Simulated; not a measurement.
# PdMn, PBE0: a self-consistent calculation at fixed positions

Program: an electronic-structure code (development build), plane waves with its own PAW datasets. The cell is strained, with displaced atoms. It was generated, and needn't be a real material.

## Input

Lengths are in Å, energies in eV and positions fractional. Keys for the starting density, mixing and convergence are left out.

```yaml
crystal:
  lattice:
    - [2.765468, -0.007392, 0.007806]
    - [-0.007392, 2.750422, -0.003014]
    - [0.007806, -0.003014, 2.757863]
  atoms:
    - { symbol: Pd, position: [0.552679, 0.504763, 0.489268], spin: 1.0 }
    - { symbol: Mn, position: [0.987605, 0.047265, 0.003961], spin: -4.5 }
kpoints:
  mp_grid: { grid: [6, 6, 6], shift: [0, 0, 0] }
magnetization:
  spin_polarized: true
scf:
  occupations: { method: fermi_dirac }
hamiltonian:
  pseudopotentials: { kind: paw }
  xc: pbe0
basis:
  ecutwfc: 420
```

## Result

- Free energy: -10870.8978 eV per cell, -5435.4489 eV per atom (its zero depends on the PAW datasets)
- Energy extrapolated to zero smearing: -10870.8954 eV per cell
- Valence electrons: 33
- k-points at the start of the run: 112
- Spin: collinear
- Total spin moment of the cell: about -4.4 μB

Electrons near each atom are the smooth valence density's integral over a sphere (radii in Å: Pd 1.40, Mn 1.40). The spheres may overlap, only waves up to 11 Å⁻¹ are summed, and the values aren't ionic charges. The spin moments are the program's own, from other spheres that don't overlap.

| Atom | Electrons | Spin moment, μB |
|---|---|---|
| Pd 1 | 18.43 | -0.44 |
| Mn 2 | 15.68 | -3.69 |

Long-wave Fourier components of the smooth valence density, as its integral over the cell times exp(-iG·r), in electrons:

| h k l | d, Å | Re | Im |
|---|---|---|---|
| 1 0 0 | 2.765 | -0.44 | 4.33 |
| 0 0 1 | 2.758 | -0.98 | -0.98 |
| 0 1 0 | 2.750 | -1.42 | -2.57 |
| 1 0 1 | 1.958 | 14.2 | -1.47 |
| 1 -1 0 | 1.955 | 13.6 | 0.57 |
| 0 1 -1 | 1.950 | 14.1 | -2.66 |
| 1 0 -1 | 1.947 | 13.8 | -2.00 |
| 0 1 1 | 1.945 | 14.0 | -2.04 |
| 1 1 0 | 1.945 | 13.7 | -4.09 |
| 1 -1 1 | 1.599 | 0.69 | 3.10 |
| 1 1 1 | 1.591 | 0.96 | 0.00 |
| 1 -1 -1 | 1.591 | 0.80 | 3.96 |
| 1 1 -1 | 1.588 | 1.25 | 0.88 |
| 2 0 0 | 1.383 | 7.15 | -1.36 |

This state isn't known to be the ground state.
